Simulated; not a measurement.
# Sb4Al2Hg, PBE with spin-orbit coupling: a self-consistent calculation at fixed positions

Program: an electronic-structure code (development build), plane waves with its own PAW datasets. The cell is a known structure type with other elements put in, at an estimated volume, with no exact symmetry. It was generated, and needn't be a real material.

## Input

Lengths are in Å, energies in eV and positions fractional. Keys for the starting density, mixing and convergence are left out.

```yaml
crystal:
  lattice:
    - [0.04450461, 5.97089132, 0.0141445]
    - [5.93469647, 0.04450461, 0.04762748]
    - [2.94534596, 2.99455562, -5.56343092]
  atoms:
    - { symbol: Sb, position: [0.3995, 0.385706, 0.738249] }
    - { symbol: Sb, position: [0.564154, 0.136307, 0.263257] }
    - { symbol: Sb, position: [0.870755, 0.866389, 0.734431] }
    - { symbol: Sb, position: [0.151295, 0.621208, 0.257345] }
    - { symbol: Al, position: [0.72693, 0.228512, 0.512987] }
    - { symbol: Al, position: [0.531637, 0.48569, 0.991006] }
    - { symbol: Hg, position: [0.958578, 0.974362, 0.024823] }
kpoints:
  mp_grid: { grid: [4, 4, 3], shift: [0.5, 0.5, 0.0] }
magnetization:
  noncollinear: true
  spin_orbit: true
scf:
  occupations: { method: fermi_dirac, width: 0.028 }
hamiltonian:
  pseudopotentials: { kind: paw_fr }
  xc: pbe
basis:
  ecutwfc: 420
```

## Result

- Free energy: -40872.9133 eV per cell, -5838.9876 eV per atom (its zero depends on the PAW datasets)
- Energy extrapolated to zero smearing: -40872.9085 eV per cell
- Valence electrons: 86
- k-points at the start of the run: 24
- Spin: spinor wavefunctions, with every site's spin moment under 0.01 μB

Electrons near each atom are the smooth valence density's integral over a sphere (radii in Å: Sb 1.40, Al 1.40, Hg 1.40). The spheres may overlap, only waves up to 11 Å⁻¹ are summed, and the values aren't ionic charges.

| Atom | Electrons |
|---|---|
| Sb 1 | 13.24 |
| Sb 2 | 13.37 |
| Sb 3 | 13.29 |
| Sb 4 | 13.11 |
| Al 5 | 2.39 |
| Al 6 | 2.70 |
| Hg 7 | 18.78 |

Long-wave Fourier components of the smooth valence density, as its integral over the cell times exp(-iG·r), in electrons:

| h k l | d, Å | Re | Im |
|---|---|---|---|
| 0 0 1 | 5.594 | 13.2 | -2.45 |
| 1 0 0 | 5.277 | 8.69 | 2.92 |
| 0 1 0 | 5.277 | 13.3 | 1.04 |
| 1 0 1 | 5.257 | 8.89 | 2.68 |
| 0 1 1 | 5.208 | 12.8 | 1.40 |
| 1 1 1 | 4.240 | 14.8 | 3.85 |
| 1 -1 0 | 4.178 | 16.6 | -2.92 |
| 1 1 0 | 3.403 | 13.8 | 44.0 |
| 1 -1 1 | 3.360 | 13.3 | 36.8 |
| 1 1 2 | 3.356 | 16.1 | -36.4 |
| 1 -1 -1 | 3.334 | 15.4 | -33.6 |
| 0 1 -1 | 3.180 | 12.7 | 4.90 |
| 1 0 -1 | 3.169 | 16.9 | 2.59 |
| 1 0 2 | 3.156 | 17.1 | 1.66 |

This state isn't known to be the ground state.
